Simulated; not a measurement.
# PrSi2, a composed functional: a self-consistent calculation at fixed positions

Program: an electronic-structure code (development build), plane waves with its own PAW datasets. The cell is a known structure type with other elements put in, at an estimated volume. It was generated, and needn't be a real material.

## Input

Lengths are in Å, energies in eV and positions fractional. Keys for the starting density, mixing and convergence are left out.

```yaml
crystal:
  lattice:
    - [0.0, 2.95118418, 2.95118418]
    - [2.95118418, 0.0, 2.95118418]
    - [2.95118418, 2.95118418, 0.0]
  atoms:
    - { symbol: Pr, position: [0.0, 0.0, 0.0] }
    - { symbol: Si, position: [0.25, 0.25, 0.25] }
    - { symbol: Si, position: [0.75, 0.75, 0.75] }
kpoints:
  mp_grid: { grid: [5, 5, 5], shift: [0.0, 0.0, 0.0] }
magnetization:
  spin_polarized: false
scf:
  occupations: { method: cold, width: 0.0196 }
  lower_state_search: "off"
hamiltonian:
  pseudopotentials: { kind: paw }
  xc:
    exchange: { pbe: { weight: 1.0, kappa: 0.457, mu: 0.1634 } }
    correlation: { pbe: { weight: 1.0, beta: 0.0762 } }
basis:
  ecutwfc: 420
```

## Result

- Free energy: -8107.0178 eV per cell, -2702.3393 eV per atom (its zero depends on the PAW datasets)
- Energy extrapolated to zero smearing: -8107.0173 eV per cell
- Valence electrons: 21
- k-points at the start of the run: 10
- Spin: not polarised

Electrons near each atom are the smooth valence density's integral over a sphere (radii in Å: Pr 1.40, Si 1.40). The spheres may overlap, only waves up to 11 Å⁻¹ are summed, and the values aren't ionic charges.

| Atom | Electrons |
|---|---|
| Pr 1 | 11.25 |
| Si 2 | 3.71 |
| Si 3 | 3.71 |

Long-wave Fourier components of the smooth valence density, as its integral over the cell times exp(-iG·r), in electrons:

| h k l | d, Å | Re | Im |
|---|---|---|---|
| 0 0 1 | 3.408 | 6.62 | 0.00 |
| 0 1 0 | 3.408 | 6.62 | 0.00 |
| 1 0 0 | 3.408 | 6.62 | 0.00 |
| 1 1 1 | 3.408 | 6.62 | 0.00 |
| 0 1 1 | 2.951 | 3.43 | 0.00 |
| 1 0 1 | 2.951 | 3.43 | 0.00 |
| 1 1 0 | 2.951 | 3.43 | 0.00 |
| 0 1 -1 | 2.087 | 2.81 | 0.00 |
| 1 0 -1 | 2.087 | 2.81 | 0.00 |
| 1 1 2 | 2.087 | 2.81 | 0.00 |
| 1 2 1 | 2.087 | 2.81 | 0.00 |
| 1 -1 0 | 2.087 | 2.81 | 0.00 |
| 2 1 1 | 2.087 | 2.81 | 0.00 |
| 0 1 2 | 1.780 | 1.43 | 0.00 |

This state isn't known to be the ground state.
